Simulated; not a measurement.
# N4As8, r2SCAN: a self-consistent calculation at fixed positions

Program: an electronic-structure code (development build), plane waves with its own PAW datasets. The cell is a crystal's, with a point defect. It was generated, and needn't be a real material.

## Input

Lengths are in Å, energies in eV and positions fractional. Keys for the starting density, mixing and convergence are left out.

```yaml
crystal:
  lattice:
    - [5.874853, -0.00641, 0.022175]
    - [-0.006364, 5.822986, -0.006271]
    - [-2.616369, -0.002826, 5.280411]
  atoms:
    - { symbol: "N", position: [0.292084, 0.010423, 0.268599] }
    - { symbol: "N", position: [0.727199, 0.48477, 0.196907] }
    - { symbol: As, position: [0.732933, 0.019046, 0.761447] }
    - { symbol: "N", position: [0.246752, 0.472062, 0.785797] }
    - { symbol: As, position: [0.294725, 0.364488, 0.142877] }
    - { symbol: As, position: [0.644758, 0.888316, 0.328628] }
    - { symbol: "N", position: [0.632089, 0.633317, 0.85059] }
    - { symbol: As, position: [0.332101, 0.114646, 0.686192] }
    - { symbol: As, position: [0.192955, 0.60614, 0.382719] }
    - { symbol: As, position: [0.822752, 0.13679, 0.118172] }
    - { symbol: As, position: [0.813551, 0.34073, 0.630115] }
    - { symbol: As, position: [0.194161, 0.871632, 0.875282] }
kpoints:
  mp_grid: { grid: [4, 3, 4], shift: [0.5, 0.0, 0.0] }
magnetization:
  spin_polarized: false
scf:
  occupations: { method: fermi_dirac }
  lower_state_search: "off"
hamiltonian:
  pseudopotentials: { kind: paw }
  xc: r2scan
basis:
  ecutwfc: 500
```

## Result

- Free energy: -40435.5840 eV per cell, -3369.6320 eV per atom (its zero depends on the PAW datasets)
- Energy extrapolated to zero smearing: -40435.5113 eV per cell
- Valence electrons: 140
- k-points at the start of the run: 24
- Spin: not polarised

Electrons near each atom are the smooth valence density's integral over a sphere (radii in Å: N 1.02, As 1.40). The spheres may overlap, only waves up to 11 Å⁻¹ are summed, and the values aren't ionic charges.

| Atom | Electrons |
|---|---|
| N 1 | 4.63 |
| N 2 | 4.40 |
| As 3 | 15.08 |
| N 4 | 4.52 |
| As 5 | 14.19 |
| As 6 | 14.13 |
| N 7 | 4.30 |
| As 8 | 14.41 |
| As 9 | 13.92 |
| As 10 | 14.50 |
| As 11 | 14.09 |
| As 12 | 14.22 |

Long-wave Fourier components of the smooth valence density, as its integral over the cell times exp(-iG·r), in electrons:

| h k l | d, Å | Re | Im |
|---|---|---|---|
| 0 1 0 | 5.823 | 17.2 | -13.2 |
| 0 0 1 | 5.290 | 2.57 | 3.76 |
| 1 0 0 | 5.274 | -4.19 | -2.30 |
| 1 0 -1 | 4.994 | 4.63 | -5.30 |
| 0 1 -1 | 3.920 | 0.67 | -17.4 |
| 1 -1 0 | 3.915 | -16.2 | 16.8 |
| 0 1 1 | 3.911 | 12.5 | 9.88 |
| 1 1 0 | 3.903 | 2.04 | 12.0 |
| 1 -1 -1 | 3.792 | -5.83 | 7.07 |
| 1 1 -1 | 3.789 | 1.14 | -4.28 |
| 1 0 1 | 3.112 | 0.44 | -1.48 |
| 1 0 -2 | 2.940 | -4.25 | -1.57 |
| 2 0 -1 | 2.931 | 2.50 | 7.75 |
| 0 2 0 | 2.912 | 16.7 | 4.79 |

This state isn't known to be the ground state.
